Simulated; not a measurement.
# Eu2Ni2Zr4F22, a composed functional +U: a self-consistent calculation at fixed positions

Program: an electronic-structure code (development build), plane waves with its own PAW datasets. The cell is a slab in vacuum. It was generated, and needn't be a real material.

## Input

Lengths are in Å, energies in eV and positions fractional. Keys for the starting density, mixing and convergence are left out.

```yaml
crystal:
  lattice:
    - [8.108684, 0.0, 0.0]
    - [2.333119, -5.398804, 0.0]
    - [0.0, 0.0, 22.581451]
  atoms:
    - { symbol: Eu, position: [0.021074, 0.02112, 0.021919], spin: -7.0 }
    - { symbol: Eu, position: [0.224742, 0.207319, 0.252629], spin: -7.0 }
    - { symbol: Ni, position: [0.513278, 0.015243, 0.02237], spin: -2.0 }
    - { symbol: Ni, position: [0.738642, 0.194124, 0.252262], spin: 2.0 }
    - { symbol: Zr, position: [0.881106, 0.626945, 0.135816] }
    - { symbol: Zr, position: [0.106042, 0.798571, 0.365857] }
    - { symbol: Zr, position: [0.369327, 0.595997, 0.134098] }
    - { symbol: Zr, position: [0.573133, 0.784285, 0.366651] }
    - { symbol: F, position: [0.627475, 0.601408, 0.137434] }
    - { symbol: F, position: [0.835106, 0.790776, 0.366703] }
    - { symbol: F, position: [0.084407, 0.763199, 0.099824] }
    - { symbol: F, position: [0.28653, 0.945926, 0.325527] }
    - { symbol: F, position: [0.162164, 0.470353, 0.177512] }
    - { symbol: F, position: [0.370296, 0.660971, 0.403414] }
    - { symbol: F, position: [0.425224, 0.312547, 0.077547] }
    - { symbol: F, position: [0.621564, 0.491161, 0.305949] }
    - { symbol: F, position: [0.825626, 0.90312, 0.194294] }
    - { symbol: F, position: [0.040864, 0.090215, 0.424088] }
    - { symbol: F, position: [0.961776, 0.340908, 0.083995] }
    - { symbol: F, position: [0.184725, 0.510396, 0.313543] }
    - { symbol: F, position: [0.293682, 0.882504, 0.191463] }
    - { symbol: F, position: [0.499875, 0.066737, 0.421587] }
    - { symbol: F, position: [0.750867, 0.864818, 0.072747] }
    - { symbol: F, position: [0.966295, 0.04177, 0.301316] }
    - { symbol: F, position: [0.378903, 0.825179, 0.064377] }
    - { symbol: F, position: [0.587867, 0.003225, 0.291515] }
    - { symbol: F, position: [0.501137, 0.346517, 0.199634] }
    - { symbol: F, position: [0.7096, 0.527698, 0.431507] }
    - { symbol: F, position: [0.873423, 0.390968, 0.208554] }
    - { symbol: F, position: [0.086131, 0.563885, 0.440706] }
kpoints:
  mp_grid: { grid: [3, 4, 1], shift: [0.0, 0.0, 0.0] }
magnetization:
  spin_polarized: true
scf:
  occupations: { method: fermi_dirac }
hamiltonian:
  pseudopotentials: { kind: paw }
  xc: { exchange: slater, correlation: pbe }
  hubbard:
    projectors: all-electron-ortho-atomic
    sites:
      - { species: Eu, l: f, u_eff: 4.64 }
      - { species: Ni, l: d, u_eff: 4.16 }
basis:
  ecutwfc: 420
```

## Result

- Free energy: -61881.9235 eV per cell, -2062.7308 eV per atom (its zero depends on the PAW datasets)
- Energy extrapolated to zero smearing: -61881.7802 eV per cell
- Valence electrons: 272
- k-points at the start of the run: 7
- Spin: collinear

Electrons near each atom are the smooth valence density's integral over a sphere (radii in Å: Eu 1.40, Ni 1.38, Zr 1.40, F 0.96). The spheres may overlap, only waves up to 11 Å⁻¹ are summed, and the values aren't ionic charges. The spin moments are the program's own, from other spheres that don't overlap.

| Atom | Electrons | Spin moment, μB |
|---|---|---|
| Eu 1 | 14.84 | -6.64 |
| Eu 2 | 14.99 | -6.42 |
| Ni 3 | 17.22 | -0.92 |
| Ni 4 | 17.23 | 1.66 |
| Zr 5 | 10.42 | -0.01 |
| Zr 6 | 10.28 | 0.00 |
| Zr 7 | 10.27 | -0.02 |
| Zr 8 | 10.18 | 0.00 |
| F 9 | 6.70 | 0.00 |
| F 10 | 6.67 | 0.01 |
| F 11 | 6.71 | 0.01 |
| F 12 | 6.74 | 0.01 |
| F 13 | 6.70 | 0.00 |
| F 14 | 6.66 | 0.01 |
| F 15 | 6.69 | -0.02 |
| F 16 | 6.67 | 0.04 |
| F 17 | 6.69 | 0.02 |
| F 18 | 6.59 | 0.02 |
| F 19 | 6.75 | 0.01 |
| F 20 | 6.76 | 0.01 |
| F 21 | 6.71 | 0.00 |
| F 22 | 6.63 | 0.00 |
| F 23 | 6.69 | -0.01 |
| F 24 | 6.70 | 0.04 |
| F 25 | 6.66 | -0.01 |
| F 26 | 6.65 | 0.04 |
| F 27 | 6.67 | 0.02 |
| F 28 | 6.58 | 0.02 |
| F 29 | 6.65 | 0.02 |
| F 30 | 6.51 | 0.20 |

Long-wave Fourier components of the smooth valence density, as its integral over the cell times exp(-iG·r), in electrons:

| h k l | d, Å | Re | Im |
|---|---|---|---|
| 0 0 1 | 22.581 | 32.1 | -183 |
| 0 0 2 | 11.291 | -21.4 | -8.39 |
| 0 0 3 | 7.527 | 28.0 | -45.8 |
| 1 0 0 | 7.443 | -2.44 | -0.93 |
| 1 0 1 | 7.069 | -2.78 | 1.11 |
| 1 0 -1 | 7.069 | -5.86 | 0.62 |
| 1 0 2 | 6.215 | -0.35 | -6.91 |
| 1 0 -2 | 6.215 | -5.26 | -5.33 |
| 0 0 4 | 5.645 | -6.39 | -15.4 |
| 1 1 0 | 5.537 | 2.09 | 0.82 |
| 0 1 0 | 5.399 | 24.5 | 13.9 |
| 1 1 1 | 5.378 | -2.80 | -1.17 |
| 1 1 -1 | 5.378 | -7.75 | 11.7 |
| 1 0 3 | 5.293 | -17.1 | -1.82 |

This state isn't known to be the ground state.
